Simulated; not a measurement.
# ZrO2, r2SCAN: a self-consistent calculation at fixed positions

Program: an electronic-structure code (development build), plane waves with its own PAW datasets. The system is an isolated atom, molecule or cluster in a periodic box.

## Input

Lengths are in Å, energies in eV and positions fractional. Keys for the starting density, mixing and convergence are left out.

```yaml
crystal:
  lattice:
    - [12.555922, 0.0, 0.0]
    - [0.0, 12.180091, 0.0]
    - [0.0, 0.0, 12.121754]
  atoms:
    - { symbol: Zr, position: [0.499878473, 0.496806955, 0.500411598] }
    - { symbol: O, position: [0.610786315, 0.59877666, 0.403154241] }
    - { symbol: O, position: [0.389213685, 0.40122334, 0.596845759] }
kpoints:
  mp_grid: { grid: [1, 1, 1], shift: [0.0, 0.0, 0.0] }
magnetization:
  spin_polarized: false
scf:
  occupations: { method: fermi_dirac, width: 0.0683 }
  lower_state_search: "off"
hamiltonian:
  pseudopotentials: { kind: paw }
  xc: r2scan
basis:
  ecutwfc: 500
```

## Result

- Free energy: -5325.1096 eV per cell, -1775.0365 eV per atom (its zero depends on the PAW datasets)
- Energy extrapolated to zero smearing: -5325.0954 eV per cell
- Valence electrons: 24
- k-points at the start of the run: 1
- Spin: not polarised

Electrons near each atom are the smooth valence density's integral over a sphere (radii in Å: Zr 1.40, O 0.95). The spheres may overlap, only waves up to 11 Å⁻¹ are summed, and the values aren't ionic charges.

| Atom | Electrons |
|---|---|
| Zr 1 | 9.65 |
| O 2 | 5.41 |
| O 3 | 5.43 |

Long-wave Fourier components of the smooth valence density, as its integral over the cell times exp(-iG·r), in electrons:

| h k l | d, Å | Re | Im |
|---|---|---|---|
| 1 0 0 | 12.556 | -20.2 | 0.00 |
| 0 1 0 | 12.180 | -20.8 | -0.18 |
| 0 0 1 | 12.122 | -20.9 | 0.02 |
| 1 1 0 | 8.742 | 12.9 | 0.18 |
| 1 -1 0 | 8.742 | 22.5 | -0.17 |
| 1 0 1 | 8.721 | 22.5 | -0.02 |
| 1 0 -1 | 8.721 | 13.0 | 0.03 |
| 0 1 1 | 8.592 | 22.5 | 0.16 |
| 0 1 -1 | 8.592 | 14.0 | 0.20 |
| 1 1 1 | 7.091 | -18.9 | -0.16 |
| 1 1 -1 | 7.091 | -4.84 | -0.19 |
| 1 -1 1 | 7.091 | -20.2 | 0.19 |
| 1 -1 -1 | 7.091 | -19.1 | 0.15 |
| 2 0 0 | 6.278 | 11.3 | 0.01 |

This state isn't known to be the ground state.
